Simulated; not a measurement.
# Fe2V2O8, PBE +U: a self-consistent calculation at fixed positions

Program: an electronic-structure code (development build), plane waves with its own PAW datasets. The cell matches entry 1544379 of the Crystallography Open Database, at 1.012 times its volume per atom.

## Input

Lengths are in Å, energies in eV and positions fractional. Keys for the starting density, mixing and convergence are left out.

```yaml
crystal:
  lattice:
    - [2.82501294, 4.15209243, 0.0]
    - [2.82501294, -4.15209243, 0.0]
    - [0.0, 0.0, -6.13528323]
  atoms:
    - { symbol: Fe, position: [0.0, 0.0, 0.0], spin: 4.0 }
    - { symbol: Fe, position: [0.0, 0.0, 0.5], spin: 4.0 }
    - { symbol: V, position: [0.3599, 0.6401, 0.75], spin: -2.0 }
    - { symbol: V, position: [0.6401, 0.3599, 0.25], spin: -2.0 }
    - { symbol: O, position: [0.2413, 0.7587, 0.9676] }
    - { symbol: O, position: [0.7587, 0.2413, 0.4676] }
    - { symbol: O, position: [0.7587, 0.2413, 0.0324] }
    - { symbol: O, position: [0.2413, 0.7587, 0.5324] }
    - { symbol: O, position: [0.2154, 0.2552, 0.75] }
    - { symbol: O, position: [0.7846, 0.7448, 0.25] }
    - { symbol: O, position: [0.2552, 0.2154, 0.25] }
    - { symbol: O, position: [0.7448, 0.7846, 0.75] }
kpoints:
  mp_grid: { grid: [4, 4, 3], shift: [0.0, 0.0, 0.0] }
magnetization:
  spin_polarized: true
scf:
  occupations: { method: gaussian, width: 0.1047 }
hamiltonian:
  pseudopotentials: { kind: paw }
  xc: pbe
  hubbard:
    projectors: all-electron-ortho-atomic
    sites:
      - { species: Fe, l: d, u_eff: 3.26 }
      - { species: V, l: d, u_eff: 1.45 }
total_charge: -2
basis:
  ecutwfc: 420
```

## Result

- Free energy: -19306.0655 eV per cell, -1608.8388 eV per atom (its zero depends on the PAW datasets)
- Energy extrapolated to zero smearing: -19306.0655 eV per cell
- Valence electrons: 108
- k-points at the start of the run: 26 (the crystal's symmetry wasn't imposed)
- Spin: collinear
- Total spin moment of the cell: about 8.0 μB

Electrons near each atom are the smooth valence density's integral over a sphere (radii in Å: Fe 1.40, V 1.40, O 0.95). The spheres may overlap, only waves up to 11 Å⁻¹ are summed, and the values aren't ionic charges. The spin moments are the program's own, from other spheres that don't overlap.

| Atom | Electrons | Spin moment, μB |
|---|---|---|
| Fe 1 | 15.99 | 3.27 |
| Fe 2 | 15.98 | 3.29 |
| V 3 | 14.82 | 0.12 |
| V 4 | 14.82 | 0.12 |
| O 5 | 5.80 | 0.03 |
| O 6 | 5.79 | 0.03 |
| O 7 | 5.80 | 0.03 |
| O 8 | 5.79 | 0.03 |
| O 9 | 5.79 | 0.05 |
| O 10 | 5.79 | 0.05 |
| O 11 | 5.79 | 0.04 |
| O 12 | 5.79 | 0.04 |

Long-wave Fourier components of the smooth valence density, as its integral over the cell times exp(-iG·r), in electrons:

| h k l | d, Å | Re | Im |
|---|---|---|---|
| 0 1 0 | 4.671 | 17.0 | 0.00 |
| 1 0 0 | 4.671 | 17.0 | 0.00 |
| 1 -1 0 | 4.152 | 21.7 | 0.00 |
| 0 1 1 | 3.717 | -18.2 | 0.00 |
| 0 1 -1 | 3.717 | 18.2 | 0.00 |
| 1 0 1 | 3.717 | 18.2 | 0.00 |
| 1 0 -1 | 3.717 | -18.2 | 0.00 |
| 1 -1 1 | 3.439 | -21.8 | 0.00 |
| 1 -1 -1 | 3.439 | 21.9 | 0.00 |
| 0 0 2 | 3.068 | 4.68 | 0.00 |
| 1 1 0 | 2.825 | 37.6 | 0.00 |
| 1 1 -1 | 2.566 | 0.07 | 0.00 |
| 0 1 2 | 2.564 | 29.4 | 0.00 |
| 0 1 -2 | 2.564 | 29.4 | 0.00 |

This state isn't known to be the ground state.
